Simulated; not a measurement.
# BeK4As2, PBE: a self-consistent calculation at fixed positions

Program: an electronic-structure code (development build), plane waves with its own PAW datasets. The cell is strained, with displaced atoms. It was generated, and needn't be a real material.

## Input

Lengths are in Å, energies in eV and positions fractional. Keys for the starting density, mixing and convergence are left out.

```yaml
crystal:
  lattice:
    - [2.940322, 5.168369, 0.074502]
    - [-2.818675, 5.098136, -0.061396]
    - [0.165186, -3.41071, 8.54983]
  atoms:
    - { symbol: Be, position: [0.926969, 0.046873, 0.983403] }
    - { symbol: K, position: [0.375793, 0.36493, 0.13819] }
    - { symbol: K, position: [0.586436, 0.630335, 0.844084] }
    - { symbol: As, position: [0.070172, 0.048182, 0.230786] }
    - { symbol: As, position: [0.98876, 0.89683, 0.753541] }
    - { symbol: K, position: [0.166473, 0.302373, 0.64567] }
    - { symbol: K, position: [0.765296, 0.782101, 0.371698] }
kpoints:
  mp_grid: { grid: [4, 4, 2], shift: [0.0, 0.0, 0.5] }
magnetization:
  spin_polarized: false
scf:
  occupations: { method: fermi_dirac }
  lower_state_search: "off"
hamiltonian:
  pseudopotentials: { kind: paw }
  xc: pbe
basis:
  ecutwfc: 420
```

## Result

- Free energy: -15958.3371 eV per cell, -2279.7624 eV per atom (its zero depends on the PAW datasets)
- Energy extrapolated to zero smearing: -15958.3350 eV per cell
- Valence electrons: 68
- k-points at the start of the run: 16
- Spin: not polarised

Electrons near each atom are the smooth valence density's integral over a sphere (radii in Å: Be 1.31, K 1.40, As 1.40). The spheres may overlap, only waves up to 11 Å⁻¹ are summed, and the values aren't ionic charges.

| Atom | Electrons |
|---|---|
| Be 1 | 1.94 |
| K 2 | 7.83 |
| K 3 | 7.85 |
| As 4 | 14.00 |
| As 5 | 14.13 |
| K 6 | 7.86 |
| K 7 | 7.83 |

Long-wave Fourier components of the smooth valence density, as its integral over the cell times exp(-iG·r), in electrons:

| h k l | d, Å | Re | Im |
|---|---|---|---|
| 0 0 1 | 8.547 | 2.98 | 1.36 |
| 1 1 -1 | 5.031 | 15.9 | -1.89 |
| 1 0 0 | 5.015 | 19.4 | -4.44 |
| 0 1 0 | 4.841 | 13.8 | 3.69 |
| 1 1 0 | 4.767 | 8.13 | 0.78 |
| 0 1 -1 | 4.696 | 7.31 | 3.09 |
| 1 0 -1 | 4.647 | -2.71 | -4.85 |
| 0 0 2 | 4.274 | -28.8 | -2.39 |
| 1 0 1 | 4.062 | -9.03 | 0.00 |
| 1 1 -2 | 4.003 | -21.7 | 1.61 |
| 0 1 1 | 3.852 | -11.1 | -5.98 |
| 0 1 -2 | 3.642 | 4.26 | -4.53 |
| 1 1 1 | 3.631 | 6.07 | 0.55 |
| 1 0 -2 | 3.531 | 0.06 | 9.18 |

This state isn't known to be the ground state.
